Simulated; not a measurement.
# Co6W2, r2SCAN: a self-consistent calculation at fixed positions

Program: an electronic-structure code (development build), plane waves with its own PAW datasets. The cell is a slab in vacuum. It was generated, and needn't be a real material.

## Input

Lengths are in Å, energies in eV and positions fractional. Keys for the starting density, mixing and convergence are left out.

```yaml
crystal:
  lattice:
    - [5.028346, 0.0, 0.0]
    - [-0.019154, -4.172726, 0.0]
    - [0.0, 0.0, 20.44088488]
  atoms:
    - { symbol: Co, position: [0.948497, 0.252796, 0.46221155], spin: 3.0 }
    - { symbol: Co, position: [0.217664, 0.737746, 0.41604154], spin: 3.0 }
    - { symbol: Co, position: [0.478274, 0.248244, 0.46691844], spin: 3.0 }
    - { symbol: Co, position: [0.503844, 0.754542, 0.54520138], spin: 3.0 }
    - { symbol: Co, position: [0.270709, 0.33935, 0.56887977], spin: 3.0 }
    - { symbol: Co, position: [0.042421, 0.799979, 0.53876037], spin: 3.0 }
    - { symbol: W, position: [0.731663, 0.323117, 0.58416673], spin: 1.0 }
    - { symbol: W, position: [0.742493, 0.779528, 0.41583327], spin: 1.0 }
kpoints:
  mp_grid: { grid: [4, 4, 1], shift: [0.0, 0.5, 0.0] }
magnetization:
  spin_polarized: true
scf:
  occupations: { method: cold, width: 0.0287 }
hamiltonian:
  pseudopotentials: { kind: paw }
  xc: r2scan
efield:
  axis: 3
  dipole_correction: true
  amplitude: 0.099
basis:
  ecutwfc: 500
```

## Result

- Free energy: -51572.3707 eV per cell, -6446.5463 eV per atom (its zero depends on the PAW datasets)
- Energy extrapolated to zero smearing: -51572.3713 eV per cell
- Valence electrons: 130
- k-points at the start of the run: 8
- Spin: collinear
- Total spin moment of the cell: about 6.0 μB

Electrons near each atom are the smooth valence density's integral over a sphere (radii in Å: Co 1.39, W 1.40). The spheres may overlap, only waves up to 11 Å⁻¹ are summed, and the values aren't ionic charges. The spin moments are the program's own, from other spheres that don't overlap.

| Atom | Electrons | Spin moment, μB |
|---|---|---|
| Co 1 | 16.83 | 1.49 |
| Co 2 | 16.50 | 1.75 |
| Co 3 | 16.75 | 1.72 |
| Co 4 | 17.09 | 1.28 |
| Co 5 | 17.02 | 1.61 |
| Co 6 | 16.66 | 1.78 |
| W 7 | 12.33 | -0.83 |
| W 8 | 12.26 | -0.94 |

Long-wave Fourier components of the smooth valence density, as its integral over the cell times exp(-iG·r), in electrons:

| h k l | d, Å | Re | Im |
|---|---|---|---|
| 0 0 1 | 20.441 | -119 | -0.09 |
| 0 0 2 | 10.220 | 90.0 | -0.60 |
| 0 0 3 | 6.814 | -51.0 | 2.35 |
| 0 0 4 | 5.110 | 12.5 | -4.76 |
| 1 0 0 | 5.028 | -1.87 | -9.18 |
| 1 0 1 | 4.883 | 2.24 | 4.95 |
| 1 0 -1 | 4.883 | 1.25 | 12.4 |
| 1 0 2 | 4.512 | -3.07 | -0.65 |
| 1 0 -2 | 4.512 | 0.26 | -13.6 |
| 0 1 0 | 4.173 | -6.50 | 2.32 |
| 0 1 1 | 4.088 | 12.9 | -5.54 |
| 0 1 -1 | 4.088 | -2.07 | 3.36 |
| 0 0 5 | 4.088 | 17.7 | 6.92 |
| 1 0 3 | 4.046 | 4.73 | -3.21 |

This state isn't known to be the ground state.
